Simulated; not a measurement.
# O2RbSm, BLYP: a self-consistent calculation at fixed positions

Program: an electronic-structure code (development build), plane waves with its own PAW datasets. The cell is strained, with displaced atoms. It was generated, and needn't be a real material.

## Input

Lengths are in Å, energies in eV and positions fractional. Keys for the starting density, mixing and convergence are left out.

```yaml
crystal:
  lattice:
    - [1.763051, 3.025332, -0.015022]
    - [-1.737782, 3.010742, -0.011196]
    - [-0.015359, -2.03946, 6.552473]
  atoms:
    - { symbol: O, position: [0.225409, 0.213258, 0.662608] }
    - { symbol: O, position: [0.77045, 0.758403, 0.322575] }
    - { symbol: Rb, position: [0.966774, 0.998257, 0.00466] }
    - { symbol: Sm, position: [0.536772, 0.439296, 0.493349] }
kpoints:
  mp_grid: { grid: [6, 6, 3], shift: [0.5, 0.5, 0.0] }
magnetization:
  spin_polarized: false
scf:
  occupations: { method: cold, width: 0.145 }
  lower_state_search: "off"
hamiltonian:
  pseudopotentials: { kind: paw }
  xc: blyp
basis:
  ecutwfc: 420
```

## Result

- Free energy: -12684.1951 eV per cell, -3171.0488 eV per atom (its zero depends on the PAW datasets)
- Energy extrapolated to zero smearing: -12684.1991 eV per cell
- Valence electrons: 37
- k-points at the start of the run: 54
- Spin: not polarised

Electrons near each atom are the smooth valence density's integral over a sphere (radii in Å: O 0.95, Rb 1.40, Sm 1.40). The spheres may overlap, only waves up to 11 Å⁻¹ are summed, and the values aren't ionic charges.

| Atom | Electrons |
|---|---|
| O 1 | 5.69 |
| O 2 | 5.70 |
| Rb 3 | 7.52 |
| Sm 4 | 13.98 |

Long-wave Fourier components of the smooth valence density, as its integral over the cell times exp(-iG·r), in electrons:

| h k l | d, Å | Re | Im |
|---|---|---|---|
| 0 0 1 | 6.543 | -11.9 | -1.04 |
| 0 0 2 | 3.272 | 8.76 | 0.04 |
| 1 0 0 | 3.001 | -3.06 | 2.87 |
| 1 1 -1 | 2.987 | -2.56 | 0.20 |
| 0 1 0 | 2.981 | -2.57 | -3.04 |
| 1 0 -1 | 2.908 | 3.60 | -1.05 |
| 0 1 -1 | 2.886 | 3.49 | 2.58 |
| 1 1 0 | 2.878 | 3.57 | 1.24 |
| 1 1 -2 | 2.581 | 16.8 | 1.46 |
| 1 0 1 | 2.577 | 17.1 | -0.39 |
| 0 1 1 | 2.568 | 16.5 | 3.84 |
| 1 0 -2 | 2.410 | 2.12 | 2.41 |
| 0 1 -2 | 2.395 | 2.17 | -1.81 |
| 1 1 1 | 2.383 | 1.49 | 0.06 |

A later search on this cell and these settings reached a state 3.6 meV per atom lower, so the state above isn't the ground state.
